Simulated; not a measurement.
# Tl2, revPBE: a self-consistent calculation at fixed positions

Program: an electronic-structure code (development build), plane waves with its own PAW datasets. The cell is a known structure type with other elements put in, at an estimated volume. It was generated, and needn't be a real material.

## Input

Lengths are in Å, energies in eV and positions fractional. Keys for the starting density, mixing and convergence are left out.

```yaml
crystal:
  lattice:
    - [3.3478274, 3.02715823, 0.01610027]
    - [3.35457539, -3.03451995, 0.0478588]
    - [1.12309453, 0.01481895, -3.08850284]
  atoms:
    - { symbol: Tl, position: [0.247092, 0.290281, 0.813473] }
    - { symbol: Tl, position: [0.676119, 0.697905, 0.255976] }
kpoints:
  mp_grid: { grid: [4, 4, 6], shift: [0.0, 0.5, 0.0] }
magnetization:
  spin_polarized: false
scf:
  occupations: { method: fermi_dirac }
  lower_state_search: "off"
hamiltonian:
  pseudopotentials: { kind: paw }
  xc: revpbe
basis:
  ecutwfc: 420
```

## Result

- Free energy: -22909.1406 eV per cell, -11454.5703 eV per atom (its zero depends on the PAW datasets)
- Energy extrapolated to zero smearing: -22909.1215 eV per cell
- Valence electrons: 26
- k-points at the start of the run: 48
- Spin: not polarised

Electrons near each atom are the smooth valence density's integral over a sphere (radii in Å: Tl 1.40). The spheres may overlap, only waves up to 11 Å⁻¹ are summed, and the values aren't ionic charges.

| Atom | Electrons |
|---|---|
| Tl 1 | 11.28 |
| Tl 2 | 11.28 |

Long-wave Fourier components of the smooth valence density, as its integral over the cell times exp(-iG·r), in electrons:

| h k l | d, Å | Re | Im |
|---|---|---|---|
| 0 1 0 | 4.387 | -5.36 | -0.20 |
| 1 0 0 | 4.363 | -4.01 | -0.99 |
| 1 1 0 | 3.160 | -12.2 | -3.48 |
| 0 0 1 | 3.099 | 2.49 | -0.55 |
| 1 -1 0 | 3.031 | 13.6 | 2.82 |
| 1 0 1 | 2.868 | 12.0 | 0.28 |
| 0 1 1 | 2.849 | 11.4 | -2.08 |
| 1 1 1 | 2.709 | -7.82 | -0.47 |
| 0 1 -1 | 2.300 | -9.32 | -2.43 |
| 1 0 -1 | 2.284 | -8.57 | -4.24 |
| 0 2 0 | 2.194 | -7.50 | -0.56 |
| 2 0 0 | 2.181 | -7.13 | -3.73 |
| 1 -1 1 | 2.178 | 0.97 | -0.01 |
| 1 -1 -1 | 2.156 | 1.93 | 0.86 |

This state isn't known to be the ground state.
